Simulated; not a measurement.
# BrSmBi2O3, PBE: a self-consistent calculation at fixed positions

Program: an electronic-structure code (development build), plane waves with its own PAW datasets. The cell is a crystal's, with a point defect. It was generated, and needn't be a real material.

## Input

Lengths are in Å, energies in eV and positions fractional. Keys for the starting density, mixing and convergence are left out.

```yaml
crystal:
  lattice:
    - [3.805754, -0.095838, 0.03058]
    - [-0.095838, 3.807037, 0.028046]
    - [0.071935, 0.065975, 8.840949]
  atoms:
    - { symbol: Br, position: [0.030835, 0.073787, 0.495656] }
    - { symbol: Sm, position: [0.992702, 0.056079, 0.985545] }
    - { symbol: Bi, position: [0.481292, 0.498555, 0.731323] }
    - { symbol: Bi, position: [0.528713, 0.536652, 0.288571] }
    - { symbol: O, position: [0.485257, 0.038815, 0.828477] }
    - { symbol: O, position: [0.961034, 0.505385, 0.83118] }
    - { symbol: O, position: [0.043693, 0.477699, 0.160791] }
kpoints:
  mp_grid: { grid: [5, 5, 2], shift: [0.0, 0.0, 0.5] }
magnetization:
  spin_polarized: false
scf:
  occupations: { method: fermi_dirac }
  lower_state_search: "off"
hamiltonian:
  pseudopotentials: { kind: paw }
  xc: pbe
basis:
  ecutwfc: 420
```

## Result

- Free energy: -37520.7134 eV per cell, -5360.1019 eV per atom (its zero depends on the PAW datasets)
- Energy extrapolated to zero smearing: -37520.3412 eV per cell
- Valence electrons: 71
- k-points at the start of the run: 25
- Spin: not polarised

Electrons near each atom are the smooth valence density's integral over a sphere (radii in Å: Br 1.40, Sm 1.40, Bi 1.40, O 0.95). The spheres may overlap, only waves up to 11 Å⁻¹ are summed, and the values aren't ionic charges.

| Atom | Electrons |
|---|---|
| Br 1 | 6.12 |
| Sm 2 | 13.89 |
| Bi 3 | 13.19 |
| Bi 4 | 12.75 |
| O 5 | 5.84 |
| O 6 | 5.83 |
| O 7 | 5.67 |

Long-wave Fourier components of the smooth valence density, as its integral over the cell times exp(-iG·r), in electrons:

| h k l | d, Å | Re | Im |
|---|---|---|---|
| 0 0 1 | 8.839 | 12.0 | 6.68 |
| 0 0 2 | 4.420 | -11.8 | 8.95 |
| 0 1 0 | 3.803 | -10.6 | -5.10 |
| 1 0 0 | 3.802 | 0.11 | -0.28 |
| 1 0 1 | 3.514 | 13.0 | -2.91 |
| 0 1 1 | 3.513 | 9.20 | 1.16 |
| 0 1 -1 | 3.474 | 3.92 | -7.38 |
| 1 0 -1 | 3.471 | 11.2 | 4.02 |
| 0 0 3 | 2.946 | -0.06 | -0.43 |
| 1 0 2 | 2.906 | 20.7 | -4.12 |
| 0 1 2 | 2.905 | 25.9 | -1.06 |
| 0 1 -2 | 2.861 | 25.4 | -8.35 |
| 1 0 -2 | 2.859 | 25.4 | 3.47 |
| 1 -1 0 | 2.759 | 11.8 | 4.06 |

This state isn't known to be the ground state.
